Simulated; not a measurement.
# TlPdCa3, PBEsol with spin-orbit coupling: a self-consistent calculation at fixed positions

Program: an electronic-structure code (development build), plane waves with its own PAW datasets. The cell is a known structure type with other elements put in, at an estimated volume. It was generated, and needn't be a real material.

## Input

Lengths are in Å, energies in eV and positions fractional. Keys for the starting density, mixing and convergence are left out.

```yaml
crystal:
  lattice:
    - [5.150813, 0.0, 0.0]
    - [0.0, 5.150813, 0.0]
    - [0.0, 0.0, 5.150813]
  atoms:
    - { symbol: Tl, position: [0.5, 0.5, 0.5] }
    - { symbol: Pd, position: [0.0, 0.0, 0.0], spin: 1, spin_axis: [0.0, 0.0, 1.0] }
    - { symbol: Ca, position: [0.0, 0.5, 0.5] }
    - { symbol: Ca, position: [0.5, 0.0, 0.5] }
    - { symbol: Ca, position: [0.5, 0.5, 0.0] }
kpoints:
  mp_grid: { grid: [4, 4, 4], shift: [0.0, 0.0, 0.0] }
magnetization:
  noncollinear: true
  spin_orbit: true
scf:
  occupations: { method: fermi_dirac }
hamiltonian:
  pseudopotentials: { kind: paw_fr }
  xc: pbesol
basis:
  ecutwfc: 420
```

## Result

- Free energy: -23617.8109 eV per cell, -4723.5622 eV per atom (its zero depends on the PAW datasets)
- Energy extrapolated to zero smearing: -23617.7759 eV per cell
- Valence electrons: 61
- k-points at the start of the run: 18
- Spin: spinor wavefunctions, with every site's spin moment under 0.01 μB

Electrons near each atom are the smooth valence density's integral over a sphere (radii in Å: Tl 1.40, Pd 1.40, Ca 1.40). The spheres may overlap, only waves up to 11 Å⁻¹ are summed, and the values aren't ionic charges.

| Atom | Electrons |
|---|---|
| Tl 1 | 12.02 |
| Pd 2 | 17.00 |
| Ca 3 | 8.69 |
| Ca 4 | 8.69 |
| Ca 5 | 8.69 |

Long-wave Fourier components of the smooth valence density, as its integral over the cell times exp(-iG·r), in electrons:

| h k l | d, Å | Re | Im |
|---|---|---|---|
| 0 0 1 | 5.151 | -2.72 | 0.00 |
| 0 1 0 | 5.151 | -2.72 | 0.00 |
| 1 0 0 | 5.151 | -2.72 | 0.00 |
| 0 1 1 | 3.642 | 15.3 | 0.00 |
| 0 1 -1 | 3.642 | 15.3 | 0.00 |
| 1 0 1 | 3.642 | 15.3 | 0.00 |
| 1 0 -1 | 3.642 | 15.3 | 0.00 |
| 1 1 0 | 3.642 | 15.3 | 0.00 |
| 1 -1 0 | 3.642 | 15.3 | 0.00 |
| 1 1 1 | 2.974 | 21.4 | 0.00 |
| 1 1 -1 | 2.974 | 21.4 | 0.00 |
| 1 -1 1 | 2.974 | 21.4 | 0.00 |
| 1 -1 -1 | 2.974 | 21.4 | 0.00 |
| 0 0 2 | 2.575 | 30.4 | 0.00 |

This state isn't known to be the ground state.
